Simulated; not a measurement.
# O3PbTi, a composed functional: a self-consistent calculation at fixed positions

Program: an electronic-structure code (development build), plane waves with its own PAW datasets. The cell is strained, with displaced atoms. It was generated, and needn't be a real material.

## Input

Lengths are in Å, energies in eV and positions fractional. Keys for the starting density, mixing and convergence are left out.

```yaml
crystal:
  lattice:
    - [3.83004061, -0.02974629, 0.04061664]
    - [-0.02974629, 3.91446234, 0.04064865]
    - [0.04301895, 0.04305286, 4.06746808]
  atoms:
    - { symbol: O, position: [0.50437088, 0.00459405, 0.60408507] }
    - { symbol: O, position: [0.98664028, 0.4849367, 0.61984929] }
    - { symbol: O, position: [0.50090848, 0.49335547, 0.13948408] }
    - { symbol: Pb, position: [0.00113516, 0.99684811, 0.99796423] }
    - { symbol: Ti, position: [0.51524019, 0.49632968, 0.52309168] }
kpoints:
  mp_grid: { grid: [5, 5, 5], shift: [0.0, 0.5, 0.5] }
magnetization:
  spin_polarized: false
scf:
  occupations: { method: fermi_dirac }
  lower_state_search: "off"
hamiltonian:
  pseudopotentials: { kind: paw }
  xc: { exchange: b88, correlation: lyp }
basis:
  ecutwfc: 420
```

## Result

- Free energy: -16152.0656 eV per cell, -3230.4131 eV per atom (its zero depends on the PAW datasets)
- Energy extrapolated to zero smearing: -16152.0656 eV per cell
- Valence electrons: 44
- k-points at the start of the run: 63
- Spin: not polarised

Electrons near each atom are the smooth valence density's integral over a sphere (radii in Å: O 0.95, Pb 1.40, Ti 1.40). The spheres may overlap, only waves up to 11 Å⁻¹ are summed, and the values aren't ionic charges.

| Atom | Electrons |
|---|---|
| O 1 | 5.74 |
| O 2 | 5.77 |
| O 3 | 5.92 |
| Pb 4 | 11.88 |
| Ti 5 | 13.02 |

Long-wave Fourier components of the smooth valence density, as the integral over the cell of the density times exp(-iG·r), in electrons:

| h k l | d, Å | Re | Im |
|---|---|---|---|
| 0 0 1 | 4.066 | -3.78 | 4.08 |
| 0 1 0 | 3.913 | -4.35 | -0.86 |
| 1 0 0 | 3.829 | -4.36 | 1.36 |
| 0 1 1 | 2.850 | 11.1 | 2.70 |
| 1 0 1 | 2.818 | 10.9 | 1.68 |
| 0 1 -1 | 2.790 | 10.4 | -1.48 |
| 1 -1 0 | 2.759 | 9.22 | -1.18 |
| 1 0 -1 | 2.758 | 11.5 | -3.71 |
| 1 1 0 | 2.716 | 9.18 | -0.77 |
| 1 1 1 | 2.290 | 8.03 | -5.73 |
| 1 -1 1 | 2.283 | 7.53 | -6.24 |
| 1 -1 -1 | 2.282 | 7.62 | 7.02 |
| 1 1 -1 | 2.228 | 6.76 | 7.25 |
| 0 0 2 | 2.033 | 9.48 | -10.6 |

This state isn't known to be the ground state.
